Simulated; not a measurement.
# H2Y2C, r2SCAN0: a self-consistent calculation at fixed positions

Program: an electronic-structure code (development build), plane waves with its own PAW datasets. The cell is strained, with displaced atoms. It was generated, and needn't be a real material.

## Input

Lengths are in Å, energies in eV and positions fractional. Keys for the starting density, mixing and convergence are left out.

```yaml
crystal:
  lattice:
    - [1.846821, 3.192918, -0.012051]
    - [-1.83595, 3.186641, -0.018644]
    - [0.010817, -0.029074, 6.037752]
  atoms:
    - { symbol: H, position: [0.35217, 0.34717, 0.603616] }
    - { symbol: H, position: [0.688284, 0.607836, 0.393397] }
    - { symbol: "Y", position: [0.335033, 0.31261, 0.219653] }
    - { symbol: "Y", position: [0.62647, 0.65264, 0.803305] }
    - { symbol: C, position: [0.02476, 0.965769, 0.006543] }
kpoints:
  mp_grid: { grid: [4, 4, 2], shift: [0, 0, 0] }
magnetization:
  spin_polarized: false
scf:
  occupations: { method: fermi_dirac }
hamiltonian:
  pseudopotentials: { kind: paw }
  xc: r2scan0
basis:
  ecutwfc: 500
```

## Result

The hybrid ran on the mesh above. Its free energy and density were then corrected to a 6×6×3 mesh, by adding the change that an r2SCAN run showed between the two meshes.

- Free energy: -8005.1780 eV per cell, -1601.0356 eV per atom (its zero depends on the PAW datasets)
- Valence electrons: 28
- k-points at the start of the run: 20
- Spin: not polarised

Electrons near each atom are the smooth valence density's integral over a sphere (radii in Å: H 0.66, Y 1.40, C 1.06). The spheres may overlap, only waves up to 11 Å⁻¹ are summed, and the values aren't ionic charges.

| Atom | Electrons |
|---|---|
| H 1 | 0.68 |
| H 2 | 0.68 |
| Y 3 | 8.90 |
| Y 4 | 8.94 |
| C 5 | 3.81 |

Long-wave Fourier components of the smooth valence density, as its integral over the cell times exp(-iG·r), in electrons:

| h k l | d, Å | Re | Im |
|---|---|---|---|
| 0 0 1 | 6.037 | 6.83 | -0.50 |
| 1 0 0 | 3.194 | -4.91 | -1.17 |
| 1 1 0 | 3.190 | -2.16 | -0.88 |
| 0 1 0 | 3.185 | -3.85 | -0.16 |
| 0 0 2 | 3.019 | -6.11 | 1.12 |
| 1 1 -1 | 2.832 | -5.59 | -2.66 |
| 0 1 -1 | 2.826 | 9.44 | 1.93 |
| 1 0 -1 | 2.825 | 8.01 | 0.81 |
| 1 0 1 | 2.821 | -5.26 | -1.09 |
| 1 1 1 | 2.809 | 9.35 | 1.19 |
| 0 1 1 | 2.808 | -5.59 | 0.30 |
| 1 1 -2 | 2.203 | -0.42 | -0.04 |
| 0 1 -2 | 2.200 | 7.73 | 1.99 |
| 1 0 -2 | 2.196 | 8.35 | 1.34 |

This state isn't known to be the ground state.
